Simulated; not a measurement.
# F6AuO2, r2SCAN: a self-consistent calculation at fixed positions

Program: an electronic-structure code (development build), plane waves with its own PAW datasets. The cell matches entry 4331415 of the Crystallography Open Database, at 0.994 times its volume per atom.

## Input

Lengths are in Å, energies in eV and positions fractional. Keys for the starting density, mixing and convergence are left out.

```yaml
crystal:
  lattice:
    - [4.956619, 0.0, 0.0]
    - [-1.041848, 4.87141, 0.0]
    - [-0.060605, -1.022595, 4.919978]
  atoms:
    - { symbol: F, position: [0.0836, 0.7671, 0.6794] }
    - { symbol: F, position: [0.9164, 0.2329, 0.3206] }
    - { symbol: F, position: [0.3057, 0.9531, 0.2026] }
    - { symbol: F, position: [0.6943, 0.0469, 0.7974] }
    - { symbol: Au, position: [0.0, 0.0, 0.0] }
    - { symbol: O, position: [0.5392, 0.4276, 0.5536] }
    - { symbol: O, position: [0.4608, 0.5724, 0.4464] }
    - { symbol: F, position: [0.2282, 0.3219, 0.9101] }
    - { symbol: F, position: [0.7718, 0.6781, 0.0899] }
kpoints:
  mp_grid: { grid: [4, 4, 4], shift: [0.5, 0.0, 0.0] }
magnetization:
  spin_polarized: false
scf:
  occupations: { method: fermi_dirac }
  lower_state_search: "off"
hamiltonian:
  pseudopotentials: { kind: paw }
  xc: r2scan
basis:
  ecutwfc: 500
```

## Result

- Free energy: -19142.7967 eV per cell, -2126.9774 eV per atom (its zero depends on the PAW datasets)
- Energy extrapolated to zero smearing: -19142.6933 eV per cell
- Valence electrons: 73
- k-points at the start of the run: 32
- Spin: not polarised

Electrons near each atom are the smooth valence density's integral over a sphere (radii in Å: F 0.96, Au 1.40, O 0.95). The spheres may overlap, only waves up to 11 Å⁻¹ are summed, and the values aren't ionic charges.

| Atom | Electrons |
|---|---|
| F 1 | 6.69 |
| F 2 | 6.69 |
| F 3 | 6.70 |
| F 4 | 6.70 |
| Au 5 | 18.83 |
| O 6 | 6.10 |
| O 7 | 6.10 |
| F 8 | 6.68 |
| F 9 | 6.68 |

Long-wave Fourier components of the smooth valence density, as the integral over the cell of the density times exp(-iG·r), in electrons:

| h k l | d, Å | Re | Im |
|---|---|---|---|
| 0 0 1 | 4.920 | 14.7 | 0.00 |
| 1 0 0 | 4.840 | 13.7 | 0.00 |
| 0 1 0 | 4.769 | 14.0 | 0.00 |
| 0 1 -1 | 3.837 | 19.9 | 0.00 |
| 1 -1 0 | 3.836 | 18.3 | 0.00 |
| 1 0 -1 | 3.550 | 16.5 | 0.00 |
| 1 0 1 | 3.358 | 16.3 | 0.00 |
| 1 -1 1 | 3.218 | 12.9 | 0.00 |
| 0 1 1 | 3.122 | 16.9 | 0.00 |
| 1 1 0 | 3.081 | 15.1 | 0.00 |
| 1 -1 -1 | 2.863 | 13.3 | 0.00 |
| 1 1 -1 | 2.832 | 12.1 | 0.00 |
| 0 0 2 | 2.460 | 4.92 | 0.00 |
| 1 1 1 | 2.435 | -25.4 | 0.00 |

This state isn't known to be the ground state.
